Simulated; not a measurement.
# La4CuLiO8, r2SCAN: a self-consistent calculation at fixed positions

Program: an electronic-structure code (development build), plane waves with its own PAW datasets. The cell is a slab in vacuum. It was generated, and needn't be a real material.

## Input

Lengths are in Å, energies in eV and positions fractional. Keys for the starting density, mixing and convergence are left out.

```yaml
crystal:
  lattice:
    - [5.354016, 0.0, 0.0]
    - [-0.352973, -5.001657, 0.0]
    - [0.0, 0.0, 22.87467478]
  atoms:
    - { symbol: La, position: [0.656922, 0.996432, 0.3725956] }
    - { symbol: La, position: [0.636774, 0.02107, 0.52571221] }
    - { symbol: La, position: [0.158497, 0.501171, 0.37158998] }
    - { symbol: La, position: [0.133885, 0.531352, 0.52703886] }
    - { symbol: Cu, position: [0.152906, 0.028218, 0.44854408] }
    - { symbol: Li, position: [0.654383, 0.519893, 0.4497827] }
    - { symbol: O, position: [0.909139, 0.774305, 0.45053786] }
    - { symbol: O, position: [0.384085, 0.257956, 0.44914745] }
    - { symbol: O, position: [0.391001, 0.77097, 0.44840671] }
    - { symbol: O, position: [0.923913, 0.270051, 0.44845453] }
    - { symbol: O, position: [0.143311, 0.034547, 0.55095121] }
    - { symbol: O, position: [0.622462, 0.040913, 0.62722757] }
    - { symbol: O, position: [0.64325, 0.527095, 0.55050723] }
    - { symbol: O, position: [0.135129, 0.552405, 0.62841002] }
kpoints:
  mp_grid: { grid: [4, 4, 1], shift: [0.0, 0.0, 0.0] }
magnetization:
  spin_polarized: false
scf:
  occupations: { method: fermi_dirac }
  lower_state_search: "off"
hamiltonian:
  pseudopotentials: { kind: paw }
  xc: r2scan
efield:
  axis: 3
  dipole_correction: true
basis:
  ecutwfc: 500
```

## Result

- Free energy: -36442.6535 eV per cell, -2603.0467 eV per atom (its zero depends on the PAW datasets)
- Energy extrapolated to zero smearing: -36442.3258 eV per cell
- Valence electrons: 114
- k-points at the start of the run: 10
- Spin: not polarised

Electrons near each atom are the smooth valence density's integral over a sphere (radii in Å: La 1.40, Cu 1.40, Li 1.40, O 0.95). The spheres may overlap, only waves up to 11 Å⁻¹ are summed, and the values aren't ionic charges.

| Atom | Electrons |
|---|---|
| La 1 | 8.22 |
| La 2 | 8.25 |
| La 3 | 8.24 |
| La 4 | 8.27 |
| Cu 5 | 21.01 |
| Li 6 | 4.31 |
| O 7 | 5.81 |
| O 8 | 5.89 |
| O 9 | 5.77 |
| O 10 | 5.80 |
| O 11 | 5.53 |
| O 12 | 5.23 |
| O 13 | 5.53 |
| O 14 | 5.23 |

Long-wave Fourier components of the smooth valence density, as the integral over the cell of the density times exp(-iG·r), in electrons:

| h k l | d, Å | Re | Im |
|---|---|---|---|
| 0 0 1 | 22.875 | -99.2 | -13.8 |
| 0 0 2 | 11.437 | 63.4 | 21.6 |
| 0 0 3 | 7.625 | -25.5 | -22.4 |
| 0 0 4 | 5.719 | 0.82 | 19.9 |
| 1 0 0 | 5.341 | 9.29 | -13.9 |
| 1 0 1 | 5.201 | -13.0 | 9.83 |
| 1 0 -1 | 5.201 | -4.69 | 16.1 |
| 0 1 0 | 5.002 | 14.9 | -1.94 |
| 0 1 1 | 4.886 | -15.2 | -2.69 |
| 0 1 -1 | 4.886 | -13.1 | 6.61 |
| 1 0 2 | 4.839 | 15.3 | -4.62 |
| 1 0 -2 | 4.839 | -0.33 | -16.2 |
| 0 1 2 | 4.583 | 13.7 | 6.86 |
| 0 1 -2 | 4.583 | 9.92 | -10.7 |

This state isn't known to be the ground state.
